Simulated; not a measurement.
# Co2F4, PBE +U: a self-consistent calculation at fixed positions

Program: an electronic-structure code (development build), plane waves with its own PAW datasets. The cell is a known structure type with other elements put in, at an estimated volume. It was generated, and needn't be a real material.

## Input

Lengths are in Å, energies in eV and positions fractional. Keys for the starting density, mixing and convergence are left out.

```yaml
crystal:
  lattice:
    - [4.76086627, 0.0, 0.0]
    - [0.0, 4.76086627, 0.0]
    - [0.0, 0.0, 3.12956343]
  atoms:
    - { symbol: Co, position: [0.0, 0.0, 0.0], spin: 3.0 }
    - { symbol: Co, position: [0.5, 0.5, 0.5], spin: 3.0 }
    - { symbol: F, position: [0.304, 0.304, 0.0] }
    - { symbol: F, position: [0.696, 0.696, 0.0] }
    - { symbol: F, position: [0.804, 0.196, 0.5] }
    - { symbol: F, position: [0.196, 0.804, 0.5] }
kpoints:
  mp_grid: { grid: [4, 4, 6], shift: [0.5, 0.5, 0.5] }
magnetization:
  spin_polarized: true
scf:
  occupations: { method: gaussian, width: 0.0109 }
  lower_state_search: full
hamiltonian:
  pseudopotentials: { kind: paw }
  xc: pbe
  hubbard:
    projectors: all-electron-ortho-atomic
    sites: [{ species: Co, l: d, u_eff: 4.98 }]
basis:
  ecutwfc: 420
```

## Result

- Free energy: -13483.7428 eV per cell, -2247.2905 eV per atom (its zero depends on the PAW datasets)
- Energy extrapolated to zero smearing: -13483.7428 eV per cell
- Valence electrons: 62
- k-points at the start of the run: 48 (the crystal's symmetry wasn't imposed)
- Spin: collinear
- Total spin moment of the cell: about 0.0 μB

Electrons near each atom are the smooth valence density's integral over a sphere (radii in Å: Co 1.39, F 0.96). The spheres may overlap, only waves up to 11 Å⁻¹ are summed, and the values aren't ionic charges. The spin moments are the program's own, from other spheres that don't overlap.

| Atom | Electrons | Spin moment, μB |
|---|---|---|
| Co 1 | 16.39 | -2.63 |
| Co 2 | 16.39 | 2.63 |
| F 3 | 6.76 | 0.02 |
| F 4 | 6.76 | 0.02 |
| F 5 | 6.76 | -0.02 |
| F 6 | 6.76 | -0.02 |

Long-wave Fourier components of the smooth valence density, as its integral over the cell times exp(-iG·r), in electrons:

| h k l | d, Å | Re | Im |
|---|---|---|---|
| 1 1 0 | 3.366 | 28.6 | 0.00 |
| 1 -1 0 | 3.366 | 28.6 | 0.00 |
| 0 1 1 | 2.615 | 16.3 | 0.00 |
| 0 1 -1 | 2.615 | 16.3 | 0.00 |
| 1 0 1 | 2.615 | 16.3 | 0.00 |
| 1 0 -1 | 2.615 | 16.3 | 0.00 |
| 0 2 0 | 2.380 | 7.24 | 0.00 |
| 2 0 0 | 2.380 | 7.24 | 0.00 |
| 1 1 1 | 2.292 | -16.2 | 0.00 |
| 1 1 -1 | 2.292 | -16.2 | 0.00 |
| 1 -1 1 | 2.292 | 16.2 | 0.00 |
| 1 -1 -1 | 2.292 | 16.2 | 0.00 |
| 1 2 0 | 2.129 | 10.1 | 0.00 |
| 1 -2 0 | 2.129 | -10.1 | 0.00 |

This state isn't known to be the ground state.
